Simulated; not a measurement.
# MnO3Ca2, r2SCAN: a self-consistent calculation at fixed positions

Program: an electronic-structure code (development build), plane waves with its own PAW datasets. The cell is a known structure type with other elements put in, at an estimated volume. It was generated, and needn't be a real material.

## Input

Lengths are in Å, energies in eV and positions fractional. Keys for the starting density, mixing and convergence are left out.

```yaml
crystal:
  lattice:
    - [2.447698, 2.308094, 0.0]
    - [2.447698, -2.308094, 0.0]
    - [1.554903, 0.0, -10.870911]
  atoms:
    - { symbol: Mn, position: [0.702, 0.702, 0.495] }
    - { symbol: O, position: [0.183, 0.183, 0.503] }
    - { symbol: O, position: [0.837, 0.837, 0.323] }
    - { symbol: Ca, position: [0.312, 0.312, 0.273] }
    - { symbol: Ca, position: [0.182, 0.182, 0.719] }
    - { symbol: O, position: [0.718, 0.718, 0.662] }
kpoints:
  mp_grid: { grid: [5, 5, 2], shift: [0.0, 0.0, 0.5] }
magnetization:
  spin_polarized: false
scf:
  occupations: { method: fermi_dirac, width: 0.0291 }
  lower_state_search: "off"
hamiltonian:
  pseudopotentials: { kind: paw }
  xc: r2scan
basis:
  ecutwfc: 500
```

## Result

- Free energy: -9255.9431 eV per cell, -1542.6572 eV per atom (its zero depends on the PAW datasets)
- Energy extrapolated to zero smearing: -9255.9183 eV per cell
- Valence electrons: 53
- k-points at the start of the run: 15
- Spin: not polarised

Electrons near each atom are the smooth valence density's integral over a sphere (radii in Å: Mn 1.40, O 0.95, Ca 1.40). The spheres may overlap, only waves up to 11 Å⁻¹ are summed, and the values aren't ionic charges.

| Atom | Electrons |
|---|---|
| Mn 1 | 14.64 |
| O 2 | 5.57 |
| O 3 | 5.71 |
| Ca 4 | 8.50 |
| Ca 5 | 8.50 |
| O 6 | 5.71 |

Long-wave Fourier components of the smooth valence density, as its integral over the cell times exp(-iG·r), in electrons:

| h k l | d, Å | Re | Im |
|---|---|---|---|
| 0 0 1 | 10.871 | -29.3 | -0.69 |
| 0 0 2 | 5.436 | -2.15 | -0.70 |
| 0 0 3 | 3.624 | 0.32 | 1.16 |
| 0 1 0 | 3.342 | 0.51 | 3.80 |
| 1 0 0 | 3.342 | 0.51 | 3.80 |
| 0 1 1 | 3.286 | 0.45 | -6.61 |
| 1 0 1 | 3.286 | 0.45 | -6.61 |
| 0 1 -1 | 3.111 | 0.53 | -9.74 |
| 1 0 -1 | 3.111 | 0.53 | -9.74 |
| 0 1 2 | 2.980 | -2.66 | 11.8 |
| 1 0 2 | 2.980 | -2.66 | 11.8 |
| 0 1 -2 | 2.731 | -1.93 | 9.40 |
| 1 0 -2 | 2.731 | -1.93 | 9.40 |
| 0 0 4 | 2.718 | 18.4 | 1.05 |

This state isn't known to be the ground state.
